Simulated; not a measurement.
# La2O2Bi, a composed functional: a self-consistent calculation at fixed positions

Program: an electronic-structure code (development build), plane waves with its own PAW datasets. The cell is a known structure type with other elements put in, at an estimated volume. It was generated, and needn't be a real material.

## Input

Lengths are in Å, energies in eV and positions fractional. Keys for the starting density, mixing and convergence are left out.

```yaml
crystal:
  lattice:
    - [0.0, 4.109718, 0.0]
    - [4.109718, 0.0, 0.0]
    - [2.054859, 2.054859, -6.534782]
  atoms:
    - { symbol: La, position: [0.346, 0.346, 0.308] }
    - { symbol: La, position: [0.654, 0.654, 0.692] }
    - { symbol: O, position: [0.75, 0.25, 0.5] }
    - { symbol: O, position: [0.25, 0.75, 0.5] }
    - { symbol: Bi, position: [0.0, 0.0, 0.0] }
kpoints:
  mp_grid: { grid: [5, 5, 3], shift: [0.5, 0.5, 0.5] }
magnetization:
  spin_polarized: false
scf:
  occupations: { method: gaussian, width: 0.0159 }
  lower_state_search: "off"
hamiltonian:
  pseudopotentials: { kind: paw }
  xc: { exchange: r2scan, correlation: pbe }
basis:
  ecutwfc: 500
```

## Result

- Free energy: -26083.3540 eV per cell, -5216.6708 eV per atom (its zero depends on the PAW datasets)
- Energy extrapolated to zero smearing: -26083.3532 eV per cell
- Valence electrons: 49
- k-points at the start of the run: 24
- Spin: not polarised

Electrons near each atom are the smooth valence density's integral over a sphere (radii in Å: La 1.40, O 0.95, Bi 1.40). The spheres may overlap, only waves up to 11 Å⁻¹ are summed, and the values aren't ionic charges.

| Atom | Electrons |
|---|---|
| La 1 | 8.22 |
| La 2 | 8.22 |
| O 3 | 5.73 |
| O 4 | 5.73 |
| Bi 5 | 12.97 |

Long-wave Fourier components of the smooth valence density, as its integral over the cell times exp(-iG·r), in electrons:

| h k l | d, Å | Re | Im |
|---|---|---|---|
| 0 0 1 | 6.535 | -4.75 | 0.00 |
| 0 1 0 | 3.921 | 3.64 | 0.00 |
| 0 1 1 | 3.921 | 3.63 | 0.00 |
| 1 0 0 | 3.921 | 3.64 | 0.00 |
| 1 0 1 | 3.921 | 3.63 | 0.00 |
| 0 0 2 | 3.267 | 11.4 | 0.00 |
| 0 1 2 | 2.990 | 15.6 | 0.00 |
| 0 1 -1 | 2.990 | 15.6 | 0.00 |
| 1 0 2 | 2.990 | 15.6 | 0.00 |
| 1 0 -1 | 2.990 | 15.6 | 0.00 |
| 1 1 1 | 2.906 | 6.23 | 0.00 |
| 1 -1 0 | 2.906 | 6.23 | 0.00 |
| 1 1 0 | 2.655 | 12.9 | 0.00 |
| 1 1 2 | 2.655 | 12.9 | 0.00 |

This state isn't known to be the ground state.
